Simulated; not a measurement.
# HoGa2, PBE: a self-consistent calculation at fixed positions

Program: an electronic-structure code (development build), plane waves with its own PAW datasets. The cell is a known structure type with other elements put in, at an estimated volume. It was generated, and needn't be a real material.

## Input

Lengths are in Å, energies in eV and positions fractional. Keys for the starting density, mixing and convergence are left out.

```yaml
crystal:
  lattice:
    - [2.07964, 3.60204, 0.0]
    - [-2.07964, 3.60204, 0.0]
    - [0.0, 0.0, 4.163195]
  atoms:
    - { symbol: Ho, position: [0.0, 0.0, 0.0] }
    - { symbol: Ga, position: [0.3333, 0.3334, 0.5] }
    - { symbol: Ga, position: [0.6666, 0.6667, 0.5] }
kpoints:
  mp_grid: { grid: [5, 5, 4], shift: [0.0, 0.0, 0.5] }
magnetization:
  spin_polarized: false
scf:
  occupations: { method: fermi_dirac }
  lower_state_search: "off"
hamiltonian:
  pseudopotentials: { kind: paw }
  xc: pbe
basis:
  ecutwfc: 420
```

## Result

- Free energy: -18884.6794 eV per cell, -6294.8931 eV per atom (its zero depends on the PAW datasets)
- Energy extrapolated to zero smearing: -18884.3156 eV per cell
- Valence electrons: 47
- k-points at the start of the run: 18
- Spin: not polarised

Electrons near each atom are the smooth valence density's integral over a sphere (radii in Å: Ho 1.40, Ga 1.40). The spheres may overlap, only waves up to 11 Å⁻¹ are summed, and the values aren't ionic charges.

| Atom | Electrons |
|---|---|
| Ho 1 | 18.97 |
| Ga 2 | 12.42 |
| Ga 3 | 12.42 |

Long-wave Fourier components of the smooth valence density, as its integral over the cell times exp(-iG·r), in electrons:

| h k l | d, Å | Re | Im |
|---|---|---|---|
| 0 0 1 | 4.163 | -4.86 | 0.00 |
| 0 1 0 | 3.602 | 5.13 | 0.00 |
| 1 0 0 | 3.602 | 5.13 | 0.00 |
| 1 1 0 | 3.602 | 5.14 | 0.00 |
| 0 1 1 | 2.724 | 21.2 | 0.00 |
| 0 1 -1 | 2.724 | 21.2 | 0.00 |
| 1 0 1 | 2.724 | 21.2 | 0.00 |
| 1 0 -1 | 2.724 | 21.2 | 0.00 |
| 1 1 1 | 2.724 | 21.2 | 0.00 |
| 1 1 -1 | 2.724 | 21.2 | 0.00 |
| 0 0 2 | 2.082 | 24.1 | 0.00 |
| 1 -1 0 | 2.080 | 24.0 | 0.01 |
| 1 2 0 | 2.080 | 24.0 | 0.00 |
| 2 1 0 | 2.080 | 24.0 | 0.00 |

This state isn't known to be the ground state.
